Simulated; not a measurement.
# NCH5, PBEsol: a self-consistent calculation at fixed positions

Program: an electronic-structure code (development build), plane waves with its own PAW datasets. The system is an isolated atom, molecule or cluster in a periodic box.

## Input

Lengths are in Å, energies in eV and positions fractional. Keys for the starting density, mixing and convergence are left out.

```yaml
crystal:
  lattice:
    - [9.814501, 0.0, 0.0]
    - [0.0, 9.768728, 0.0]
    - [0.0, 0.0, 9.347875]
  atoms:
    - { symbol: "N", position: [0.464808434, 0.483225111, 0.608748434] }
    - { symbol: C, position: [0.551660696, 0.54148796, 0.491992744] }
    - { symbol: H, position: [0.440357766, 0.370066984, 0.573506549] }
    - { symbol: H, position: [0.36834105, 0.530569798, 0.613272152] }
    - { symbol: H, position: [0.63165895, 0.471796168, 0.469032758] }
    - { symbol: H, position: [0.486550892, 0.527830293, 0.386727848] }
    - { symbol: H, position: [0.580403486, 0.629933016, 0.497287447] }
kpoints:
  mp_grid: { grid: [1, 1, 1], shift: [0.0, 0.0, 0.0] }
magnetization:
  spin_polarized: false
scf:
  occupations: { method: fixed }
  lower_state_search: "off"
hamiltonian:
  pseudopotentials: { kind: paw }
  xc: pbesol
basis:
  ecutwfc: 420
```

## Result

- Free energy: -703.0584 eV per cell, -100.4369 eV per atom (its zero depends on the PAW datasets)
- Valence electrons: 14
- k-points at the start of the run: 1
- Spin: not polarised

Electrons near each atom are the smooth valence density's integral over a sphere (radii in Å: N 1.02, C 1.06, H 0.66). The spheres may overlap, only waves up to 11 Å⁻¹ are summed, and the values aren't ionic charges.

| Atom | Electrons |
|---|---|
| N 1 | 5.22 |
| C 2 | 4.78 |
| H 3 | 0.73 |
| H 4 | 0.90 |
| H 5 | 0.91 |
| H 6 | 0.79 |
| H 7 | 1.14 |

Long-wave Fourier components of the smooth valence density, as its integral over the cell times exp(-iG·r), in electrons:

| h k l | d, Å | Re | Im |
|---|---|---|---|
| 1 0 0 | 9.815 | -12.3 | 0.26 |
| 0 1 0 | 9.769 | -12.7 | 0.67 |
| 0 0 1 | 9.348 | -11.5 | 3.15 |
| 1 1 0 | 6.924 | 10.5 | -0.74 |
| 1 -1 0 | 6.924 | 11.9 | 0.39 |
| 1 0 1 | 6.769 | 11.4 | -3.47 |
| 1 0 -1 | 6.769 | 8.84 | 2.19 |
| 0 1 1 | 6.754 | 11.0 | -3.66 |
| 0 1 -1 | 6.754 | 9.74 | 2.17 |
| 1 1 1 | 5.564 | -10.3 | 3.70 |
| 1 1 -1 | 5.564 | -6.65 | -1.34 |
| 1 -1 1 | 5.564 | -10.4 | 2.60 |
| 1 -1 -1 | 5.564 | -9.22 | -2.84 |
| 2 0 0 | 4.907 | 8.41 | -0.25 |

This state isn't known to be the ground state.
